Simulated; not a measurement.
# ZnHO6Sr2, BLYP: a self-consistent calculation at fixed positions

Program: an electronic-structure code (development build), plane waves with its own PAW datasets. The cell is a known structure type with other elements put in, then strained and with its atoms displaced. It was generated, and needn't be a real material.

## Input

Lengths are in Å, energies in eV and positions fractional. Keys for the starting density, mixing and convergence are left out.

```yaml
crystal:
  lattice:
    - [0.005885, 3.881664, 3.883307]
    - [3.879396, 0.002444, 3.886749]
    - [3.877889, 3.883598, 0.00395]
  atoms:
    - { symbol: Zn, position: [0.512501, 0.525263, 0.481348] }
    - { symbol: H, position: [0.011416, 0.985052, 0.012181] }
    - { symbol: O, position: [0.722772, 0.224922, 0.308148] }
    - { symbol: O, position: [0.27542, 0.720049, 0.281105] }
    - { symbol: O, position: [0.256876, 0.735938, 0.72194] }
    - { symbol: O, position: [0.730813, 0.28164, 0.724383] }
    - { symbol: O, position: [0.279962, 0.295692, 0.692589] }
    - { symbol: O, position: [0.735855, 0.723621, 0.28688] }
    - { symbol: Sr, position: [0.250768, 0.245372, 0.23837] }
    - { symbol: Sr, position: [0.751075, 0.768203, 0.738084] }
kpoints:
  mp_grid: { grid: [4, 4, 4], shift: [0.0, 0.5, 0.5] }
magnetization:
  spin_polarized: false
scf:
  occupations: { method: fermi_dirac, width: 0.0607 }
  lower_state_search: "off"
hamiltonian:
  pseudopotentials: { kind: paw }
  xc: blyp
basis:
  ecutwfc: 420
```

## Result

- Free energy: -13865.1957 eV per cell, -1386.5196 eV per atom (its zero depends on the PAW datasets)
- Energy extrapolated to zero smearing: -13865.1476 eV per cell
- Valence electrons: 69
- k-points at the start of the run: 32
- Spin: not polarised

Electrons near each atom are the smooth valence density's integral over a sphere (radii in Å: Zn 1.40, H 0.66, O 0.95, Sr 1.40). The spheres may overlap, only waves up to 11 Å⁻¹ are summed, and the values aren't ionic charges.

| Atom | Electrons |
|---|---|
| Zn 1 | 14.86 |
| H 2 | 0.34 |
| O 3 | 5.52 |
| O 4 | 5.61 |
| O 5 | 5.57 |
| O 6 | 5.54 |
| O 7 | 5.52 |
| O 8 | 5.68 |
| Sr 9 | 8.03 |
| Sr 10 | 8.06 |

Long-wave Fourier components of the smooth valence density, as its integral over the cell times exp(-iG·r), in electrons:

| h k l | d, Å | Re | Im |
|---|---|---|---|
| 1 1 1 | 4.485 | -13.3 | 1.12 |
| 0 1 0 | 4.481 | -12.0 | 1.83 |
| 0 0 1 | 4.479 | -16.8 | -1.11 |
| 1 0 0 | 4.476 | -13.1 | 0.80 |
| 1 1 0 | 3.883 | 8.18 | 1.06 |
| 1 0 1 | 3.881 | 8.19 | -0.36 |
| 0 1 1 | 3.876 | 8.24 | -1.23 |
| 1 2 1 | 2.746 | 8.35 | -3.65 |
| 2 1 1 | 2.745 | 8.34 | 1.13 |
| 0 1 -1 | 2.745 | 8.86 | -0.53 |
| 1 1 2 | 2.744 | 8.89 | 1.37 |
| 1 -1 0 | 2.741 | 8.53 | 1.56 |
| 1 0 -1 | 2.740 | 9.40 | -2.60 |
| 2 2 1 | 2.343 | -2.80 | 1.94 |

This state isn't known to be the ground state.
